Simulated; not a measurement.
# N2Ti2I2F, a composed functional: a self-consistent calculation at fixed positions

Program: an electronic-structure code (development build), plane waves with its own PAW datasets. The cell is a crystal's, with a point defect. It was generated, and needn't be a real material.

## Input

Lengths are in Å, energies in eV and positions fractional. Keys for the starting density, mixing and convergence are left out.

```yaml
crystal:
  lattice:
    - [4.047782, 0.002928, -0.000304]
    - [0.002611, 3.607869, 0.001393]
    - [-0.00069, 0.003549, 9.200538]
  atoms:
    - { symbol: "N", position: [0.98695, 0.051244, 0.982019] }
    - { symbol: "N", position: [0.484288, 0.505865, 0.028199] }
    - { symbol: Ti, position: [0.960289, 0.505971, 0.059451] }
    - { symbol: Ti, position: [0.48479, 0.968236, 0.914448] }
    - { symbol: I, position: [0.016571, 0.977173, 0.304341] }
    - { symbol: I, position: [0.478577, 0.450808, 0.700849] }
    - { symbol: F, position: [0.510743, 0.425522, 0.373093] }
kpoints:
  mp_grid: { grid: [3, 4, 1], shift: [0, 0, 0] }
magnetization:
  spin_polarized: false
scf:
  occupations: { method: fermi_dirac }
hamiltonian:
  pseudopotentials: { kind: paw }
  xc:
    exchange: pbe
    correlation: pbe
    exx: { coeff: 0.293, omega: 0.228 }
basis:
  ecutwfc: 420
```

## Result

The hybrid ran on the mesh above. Its free energy and density were then corrected to a 5×5×2 mesh, by adding the change that a PBE run showed between the two meshes.

- Free energy: -21613.7112 eV per cell, -3087.6730 eV per atom (its zero depends on the PAW datasets)
- Valence electrons: 75
- k-points at the start of the run: 7
- Spin: not polarised

Electrons near each atom are the smooth valence density's integral over a sphere (radii in Å: N 1.02, Ti 1.40, I 1.40, F 0.96). The spheres may overlap, only waves up to 11 Å⁻¹ are summed, and the values aren't ionic charges.

| Atom | Electrons |
|---|---|
| N 1 | 5.07 |
| N 2 | 4.98 |
| Ti 3 | 11.67 |
| Ti 4 | 11.20 |
| I 5 | 14.92 |
| I 6 | 15.19 |
| F 7 | 6.63 |

Long-wave Fourier components of the smooth valence density, as its integral over the cell times exp(-iG·r), in electrons:

| h k l | d, Å | Re | Im |
|---|---|---|---|
| 0 0 1 | 9.200 | 14.5 | -3.44 |
| 0 0 2 | 4.600 | -1.80 | 8.40 |
| 1 0 0 | 4.048 | -6.48 | -1.27 |
| 1 0 -1 | 3.705 | 2.60 | 25.6 |
| 1 0 1 | 3.705 | 5.99 | -22.1 |
| 0 1 0 | 3.608 | -5.46 | -3.80 |
| 0 1 1 | 3.360 | 4.73 | -5.94 |
| 0 1 -1 | 3.358 | 0.04 | 11.7 |
| 0 0 3 | 3.067 | 30.2 | -4.64 |
| 1 0 -2 | 3.039 | 1.29 | 5.44 |
| 1 0 2 | 3.039 | 3.55 | 0.39 |
| 0 1 2 | 2.840 | -2.36 | 20.1 |
| 0 1 -2 | 2.838 | -0.75 | -17.5 |
| 1 1 0 | 2.695 | 15.9 | 2.43 |

This state isn't known to be the ground state.
